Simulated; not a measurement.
# N8Zn4Ge4, a composed functional: a self-consistent calculation at fixed positions

Program: an electronic-structure code (development build), plane waves with its own PAW datasets. The cell is a known structure type with other elements put in, at an estimated volume, with no exact symmetry. It was generated, and needn't be a real material.

## Input

Lengths are in Å, energies in eV and positions fractional. Keys for the starting density, mixing and convergence are left out.

```yaml
crystal:
  lattice:
    - [5.47139843, 2.727e-05, 4.747e-05]
    - [3.232e-05, 6.46086777, 7.374e-05]
    - [4.545e-05, 5.96e-05, 5.21050033]
  atoms:
    - { symbol: "N", position: [0.072472, 0.114573, 0.393898] }
    - { symbol: "N", position: [0.909892, 0.879918, 0.862775] }
    - { symbol: "N", position: [0.406017, 0.60624, 0.867456] }
    - { symbol: "N", position: [0.555046, 0.374897, 0.355945] }
    - { symbol: Zn, position: [0.080032, 0.621443, 0.994744] }
    - { symbol: Zn, position: [0.910929, 0.369794, 0.506896] }
    - { symbol: Zn, position: [0.414967, 0.122005, 0.499652] }
    - { symbol: Zn, position: [0.596756, 0.884738, 0.003488] }
    - { symbol: Ge, position: [0.080265, 0.129724, 0.016257] }
    - { symbol: Ge, position: [0.899328, 0.882096, 0.475407] }
    - { symbol: Ge, position: [0.429226, 0.627972, 0.479789] }
    - { symbol: Ge, position: [0.580264, 0.386812, 0.995235] }
    - { symbol: "N", position: [0.095552, 0.628991, 0.374253] }
    - { symbol: "N", position: [0.887511, 0.373512, 0.887916] }
    - { symbol: "N", position: [0.393733, 0.140138, 0.904516] }
    - { symbol: "N", position: [0.601862, 0.871961, 0.36657] }
kpoints:
  mp_grid: { grid: [4, 3, 4], shift: [0.5, 0.5, 0.0] }
magnetization:
  spin_polarized: false
scf:
  occupations: { method: fermi_dirac }
  lower_state_search: "off"
hamiltonian:
  pseudopotentials: { kind: paw }
  xc: { exchange: { b88: 0.3, rpw86: 0.7 }, correlation: lyp }
basis:
  ecutwfc: 420
```

## Result

- Free energy: -33753.9075 eV per cell, -2109.6192 eV per atom (its zero depends on the PAW datasets)
- Energy extrapolated to zero smearing: -33753.9075 eV per cell
- Valence electrons: 144
- k-points at the start of the run: 24
- Spin: not polarised

Electrons near each atom are the smooth valence density's integral over a sphere (radii in Å: N 1.02, Zn 1.40, Ge 1.40). The spheres may overlap, only waves up to 11 Å⁻¹ are summed, and the values aren't ionic charges.

| Atom | Electrons |
|---|---|
| N 1 | 5.09 |
| N 2 | 4.96 |
| N 3 | 5.02 |
| N 4 | 5.06 |
| Zn 5 | 12.14 |
| Zn 6 | 11.90 |
| Zn 7 | 11.96 |
| Zn 8 | 12.17 |
| Ge 9 | 13.74 |
| Ge 10 | 14.18 |
| Ge 11 | 13.78 |
| Ge 12 | 14.33 |
| N 13 | 4.95 |
| N 14 | 5.09 |
| N 15 | 5.05 |
| N 16 | 5.20 |

Long-wave Fourier components of the smooth valence density, as the integral over the cell of the density times exp(-iG·r), in electrons:

| h k l | d, Å | Re | Im |
|---|---|---|---|
| 0 1 0 | 6.461 | -0.03 | -1.05 |
| 1 0 0 | 5.471 | -0.83 | 2.79 |
| 0 0 1 | 5.210 | 0.85 | -4.23 |
| 1 1 0 | 4.175 | 3.68 | 1.23 |
| 1 -1 0 | 4.175 | 7.55 | 2.30 |
| 0 1 1 | 4.056 | -0.42 | -7.16 |
| 0 1 -1 | 4.056 | -3.92 | -2.76 |
| 1 0 1 | 3.773 | 0.26 | -0.07 |
| 1 0 -1 | 3.773 | 0.98 | -1.18 |
| 1 1 1 | 3.258 | 0.22 | -0.82 |
| 1 -1 -1 | 3.258 | -2.09 | -0.89 |
| 1 -1 1 | 3.258 | 1.22 | -6.35 |
| 1 1 -1 | 3.258 | -1.33 | 0.27 |
| 0 2 0 | 3.230 | 3.10 | 0.03 |

This state isn't known to be the ground state.
